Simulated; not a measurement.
# In2P2O6H2, a composed functional: a self-consistent calculation at fixed positions

Program: an electronic-structure code (development build), plane waves with its own PAW datasets. The cell is a known structure type with other elements put in, at an estimated volume. It was generated, and needn't be a real material.

## Input

Lengths are in Å, energies in eV and positions fractional. Keys for the starting density, mixing and convergence are left out.

```yaml
crystal:
  lattice:
    - [4.674719, 0.0, 4.020814]
    - [3.541994, -6.18063, 0.0]
    - [2.409268, 0.0, -4.020814]
  atoms:
    - { symbol: In, position: [0.75608, 0.27076, 0.82781] }
    - { symbol: In, position: [0.02684, 0.72924, 0.59857] }
    - { symbol: P, position: [0.36444, 0.27832, 0.25664] }
    - { symbol: P, position: [0.64276, 0.72168, 0.03496] }
    - { symbol: O, position: [0.5957, 0.1586, 0.1785] }
    - { symbol: O, position: [0.7543, 0.8414, 0.8371] }
    - { symbol: O, position: [0.1453, 0.4368, 0.9722] }
    - { symbol: O, position: [0.5821, 0.5632, 0.909] }
    - { symbol: O, position: [0.4087, 0.3864, 0.4878] }
    - { symbol: O, position: [0.7951, 0.6136, 0.3742] }
    - { symbol: H, position: [0.266069, 0.142695, 0.379475] }
    - { symbol: H, position: [0.408764, 0.857305, 0.02217] }
kpoints:
  mp_grid: { grid: [4, 3, 4], shift: [0.0, 0.5, 0.0] }
magnetization:
  spin_polarized: false
scf:
  occupations: { method: fermi_dirac }
  lower_state_search: "off"
hamiltonian:
  pseudopotentials: { kind: paw }
  xc: { exchange: pbe, correlation: vwn5 }
basis:
  ecutwfc: 420
```

## Result

- Free energy: -16337.6821 eV per cell, -1361.4735 eV per atom (its zero depends on the PAW datasets)
- Energy extrapolated to zero smearing: -16337.6373 eV per cell
- Valence electrons: 74
- k-points at the start of the run: 26
- Spin: not polarised

Electrons near each atom are the smooth valence density's integral over a sphere (radii in Å: In 1.40, P 1.39, O 0.95, H 0.66). The spheres may overlap, only waves up to 11 Å⁻¹ are summed, and the values aren't ionic charges.

| Atom | Electrons |
|---|---|
| In 1 | 11.34 |
| In 2 | 11.34 |
| P 3 | 8.87 |
| P 4 | 8.87 |
| O 5 | 5.93 |
| O 6 | 5.93 |
| O 7 | 5.92 |
| O 8 | 5.92 |
| O 9 | 5.91 |
| O 10 | 5.91 |
| H 11 | 0.82 |
| H 12 | 0.82 |

Long-wave Fourier components of the smooth valence density, as its integral over the cell times exp(-iG·r), in electrons:

| h k l | d, Å | Re | Im |
|---|---|---|---|
| 0 1 0 | 6.181 | -15.9 | 0.00 |
| 1 0 0 | 5.453 | -3.46 | 16.9 |
| 1 1 0 | 5.453 | -3.46 | 16.9 |
| 0 0 1 | 4.327 | 5.22 | 9.29 |
| 0 1 1 | 4.327 | -5.22 | -9.29 |
| 1 -1 0 | 3.410 | 2.70 | -9.16 |
| 1 2 0 | 3.410 | 2.70 | -9.16 |
| 1 1 -1 | 3.370 | 1.06 | -18.8 |
| 1 -1 -1 | 3.370 | -1.06 | 18.8 |
| 0 2 0 | 3.090 | -14.3 | 0.00 |
| 0 1 -1 | 3.075 | 5.54 | -4.35 |
| 0 2 1 | 3.075 | -5.54 | -4.35 |
| 2 1 0 | 3.038 | 1.76 | 9.02 |
| 1 0 1 | 2.985 | -13.1 | 14.2 |

This state isn't known to be the ground state.
